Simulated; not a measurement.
# K4P4Na2In2, r2SCAN: a self-consistent calculation at fixed positions

Program: an electronic-structure code (development build), plane waves with its own PAW datasets. The cell is disordered. It was generated, and needn't be a real material.

## Input

Lengths are in Å, energies in eV and positions fractional. Keys for the starting density, mixing and convergence are left out.

```yaml
crystal:
  lattice:
    - [7.608995, 1.428344, 0.337986]
    - [0.867952, 7.328626, 1.062317]
    - [0.664382, 0.636937, 6.735902]
  atoms:
    - { symbol: K, position: [0.030935, 0.210593, 0.455681] }
    - { symbol: K, position: [0.259986, 0.433615, 0.985516] }
    - { symbol: K, position: [0.778279, 0.969452, 0.240308] }
    - { symbol: K, position: [0.582872, 0.586229, 0.20684] }
    - { symbol: P, position: [0.462711, 0.008632, 0.994347] }
    - { symbol: P, position: [0.407234, 0.914699, 0.441252] }
    - { symbol: P, position: [0.870255, 0.895594, 0.775979] }
    - { symbol: P, position: [0.650928, 0.722846, 0.739885] }
    - { symbol: Na, position: [0.165004, 0.680666, 0.497558] }
    - { symbol: Na, position: [0.583431, 0.219219, 0.622042] }
    - { symbol: In, position: [0.141977, 0.982018, 0.918829] }
    - { symbol: In, position: [0.87938, 0.361233, 0.883676] }
kpoints:
  mp_grid: { grid: [3, 3, 3], shift: [0.0, 0.0, 0.5] }
magnetization:
  spin_polarized: false
scf:
  occupations: { method: methfessel_paxton, width: 0.0661 }
  lower_state_search: "off"
hamiltonian:
  pseudopotentials: { kind: paw }
  xc: r2scan
basis:
  ecutwfc: 500
```

## Result

- Free energy: -23406.0431 eV per cell, -1950.5036 eV per atom (its zero depends on the PAW datasets)
- Energy extrapolated to zero smearing: -23406.0436 eV per cell
- Valence electrons: 100
- k-points at the start of the run: 14
- Spin: not polarised

Electrons near each atom are the smooth valence density's integral over a sphere (radii in Å: K 1.40, P 1.39, Na 1.40, In 1.40). The spheres may overlap, only waves up to 11 Å⁻¹ are summed, and the values aren't ionic charges.

| Atom | Electrons |
|---|---|
| K 1 | 7.89 |
| K 2 | 7.85 |
| K 3 | 7.89 |
| K 4 | 7.90 |
| P 5 | 4.20 |
| P 6 | 4.13 |
| P 7 | 4.27 |
| P 8 | 4.12 |
| Na 9 | 8.25 |
| Na 10 | 8.26 |
| In 11 | 11.42 |
| In 12 | 11.43 |

Long-wave Fourier components of the smooth valence density, as its integral over the cell times exp(-iG·r), in electrons:

| h k l | d, Å | Re | Im |
|---|---|---|---|
| 1 0 0 | 7.359 | 7.33 | 1.51 |
| 0 1 0 | 6.950 | 8.67 | -4.64 |
| 0 0 1 | 6.566 | 7.81 | 9.23 |
| 1 1 0 | 5.933 | 8.95 | -7.35 |
| 0 1 1 | 5.368 | 6.70 | -3.03 |
| 1 0 1 | 5.132 | 4.20 | 7.01 |
| 1 1 1 | 5.082 | -1.10 | -10.2 |
| 1 0 -1 | 4.695 | 2.69 | -8.05 |
| 1 -1 0 | 4.476 | -2.53 | 5.21 |
| 0 1 -1 | 4.340 | -10.0 | -3.98 |
| 1 1 -1 | 3.938 | -4.30 | -11.2 |
| 1 -1 -1 | 3.845 | -1.69 | 7.81 |
| 2 1 0 | 3.700 | 9.27 | -12.1 |
| 2 0 0 | 3.679 | -1.74 | -12.9 |

This state isn't known to be the ground state.
